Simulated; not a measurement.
# RbSiSc3, r2SCAN: a self-consistent calculation at fixed positions

Program: an electronic-structure code (development build), plane waves with its own PAW datasets. The cell is a known structure type with other elements put in, at an estimated volume. It was generated, and needn't be a real material.

## Input

Lengths are in Å, energies in eV and positions fractional. Keys for the starting density, mixing and convergence are left out.

```yaml
crystal:
  lattice:
    - [4.961639, 0.0, 0.0]
    - [0.0, 4.961639, 0.0]
    - [0.0, 0.0, 4.961639]
  atoms:
    - { symbol: Rb, position: [0.0, 0.0, 0.0] }
    - { symbol: Si, position: [0.5, 0.5, 0.5] }
    - { symbol: Sc, position: [0.0, 0.5, 0.5] }
    - { symbol: Sc, position: [0.5, 0.0, 0.5] }
    - { symbol: Sc, position: [0.5, 0.5, 0.0] }
kpoints:
  mp_grid: { grid: [4, 4, 4], shift: [0.0, 0.0, 0.0] }
magnetization:
  spin_polarized: false
scf:
  occupations: { method: fermi_dirac, width: 0.1417 }
  lower_state_search: "off"
hamiltonian:
  pseudopotentials: { kind: paw }
  xc: r2scan
basis:
  ecutwfc: 500
```

## Result

- Free energy: -10336.6478 eV per cell, -2067.3296 eV per atom (its zero depends on the PAW datasets)
- Energy extrapolated to zero smearing: -10336.4154 eV per cell
- Valence electrons: 46
- k-points at the start of the run: 10
- Spin: not polarised

Electrons near each atom are the smooth valence density's integral over a sphere (radii in Å: Rb 1.40, Si 1.40, Sc 1.40). The spheres may overlap, only waves up to 11 Å⁻¹ are summed, and the values aren't ionic charges.

| Atom | Electrons |
|---|---|
| Rb 1 | 7.56 |
| Si 2 | 3.93 |
| Sc 3 | 9.60 |
| Sc 4 | 9.60 |
| Sc 5 | 9.60 |

Long-wave Fourier components of the smooth valence density, as its integral over the cell times exp(-iG·r), in electrons:

| h k l | d, Å | Re | Im |
|---|---|---|---|
| 0 0 1 | 4.962 | -4.90 | 0.00 |
| 0 1 0 | 4.962 | -4.90 | 0.00 |
| 1 0 0 | 4.962 | -4.90 | 0.00 |
| 0 1 1 | 3.508 | -0.41 | 0.00 |
| 0 1 -1 | 3.508 | -0.41 | 0.00 |
| 1 0 1 | 3.508 | -0.41 | 0.00 |
| 1 0 -1 | 3.508 | -0.41 | 0.00 |
| 1 1 0 | 3.508 | -0.41 | 0.00 |
| 1 -1 0 | 3.508 | -0.41 | 0.00 |
| 1 1 1 | 2.865 | 20.9 | 0.00 |
| 1 1 -1 | 2.865 | 20.9 | 0.00 |
| 1 -1 1 | 2.865 | 20.9 | 0.00 |
| 1 -1 -1 | 2.865 | 20.9 | 0.00 |
| 0 0 2 | 2.481 | 19.5 | 0.00 |

This state isn't known to be the ground state.
